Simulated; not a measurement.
# Ca4Cd2Sb4, HSE06: a self-consistent calculation at fixed positions

Program: an electronic-structure code (development build), plane waves with its own PAW datasets. The cell is a known structure type with other elements put in, at an estimated volume. It was generated, and needn't be a real material.

## Input

Lengths are in Å, energies in eV and positions fractional. Keys for the starting density, mixing and convergence are left out.

```yaml
crystal:
  lattice:
    - [4.50176, 0.0, 0.0]
    - [2.25088, -8.607767, 0.0]
    - [0.0, 0.0, -7.448665]
  atoms:
    - { symbol: Ca, position: [0.30024, 0.39952, 0.4339] }
    - { symbol: Ca, position: [0.69976, 0.60048, 0.9339] }
    - { symbol: Ca, position: [0.46813, 0.06374, 0.77097] }
    - { symbol: Ca, position: [0.53187, 0.93626, 0.27097] }
    - { symbol: Cd, position: [0.09918, 0.80164, 0.60716] }
    - { symbol: Cd, position: [0.90082, 0.19836, 0.10716] }
    - { symbol: Sb, position: [0.06407, 0.87186, 0.98353] }
    - { symbol: Sb, position: [0.93593, 0.12814, 0.48353] }
    - { symbol: Sb, position: [0.32003, 0.35994, 0.99999] }
    - { symbol: Sb, position: [0.67997, 0.64006, 0.49999] }
kpoints:
  mp_grid: { grid: [3, 1, 2], shift: [0, 0, 0] }
magnetization:
  spin_polarized: false
scf:
  occupations: { method: methfessel_paxton, width: 0.2412 }
hamiltonian:
  pseudopotentials: { kind: paw }
  xc: hse06
basis:
  ecutwfc: 420
```

## Result

The hybrid ran on the mesh above. Its free energy and density were then corrected to a 4×2×3 mesh, by adding the change that a PBE run showed between the two meshes.

- Free energy: -49750.5573 eV per cell, -4975.0557 eV per atom (its zero depends on the PAW datasets)
- Valence electrons: 140
- k-points at the start of the run: 4
- Spin: not polarised

Electrons near each atom are the smooth valence density's integral over a sphere (radii in Å: Ca 1.40, Cd 1.40, Sb 1.40). The spheres may overlap, only waves up to 11 Å⁻¹ are summed, and the values aren't ionic charges.

| Atom | Electrons |
|---|---|
| Ca 1 | 8.36 |
| Ca 2 | 8.36 |
| Ca 3 | 8.43 |
| Ca 4 | 8.43 |
| Cd 5 | 18.81 |
| Cd 6 | 18.81 |
| Sb 7 | 13.27 |
| Sb 8 | 13.27 |
| Sb 9 | 13.30 |
| Sb 10 | 13.30 |

Long-wave Fourier components of the smooth valence density, as the integral over the cell of the density times exp(-iG·r), in electrons:

| h k l | d, Å | Re | Im |
|---|---|---|---|
| 0 1 0 | 8.608 | 15.7 | 0.00 |
| 0 1 1 | 5.633 | -20.2 | -19.6 |
| 0 1 -1 | 5.633 | 20.2 | -19.6 |
| 1 0 0 | 4.355 | 19.3 | 0.00 |
| 1 1 0 | 4.355 | 19.3 | 0.00 |
| 0 2 0 | 4.304 | -16.8 | 0.00 |
| 1 0 1 | 3.760 | 9.50 | -2.45 |
| 1 0 -1 | 3.760 | -9.50 | -2.45 |
| 1 1 1 | 3.760 | -9.50 | 2.46 |
| 1 1 -1 | 3.760 | 9.50 | 2.46 |
| 0 2 1 | 3.727 | 0.67 | 14.6 |
| 0 2 -1 | 3.727 | -0.67 | 14.6 |
| 0 0 2 | 3.724 | 44.5 | -12.3 |
| 1 2 0 | 3.542 | 17.9 | 0.00 |

This state isn't known to be the ground state.
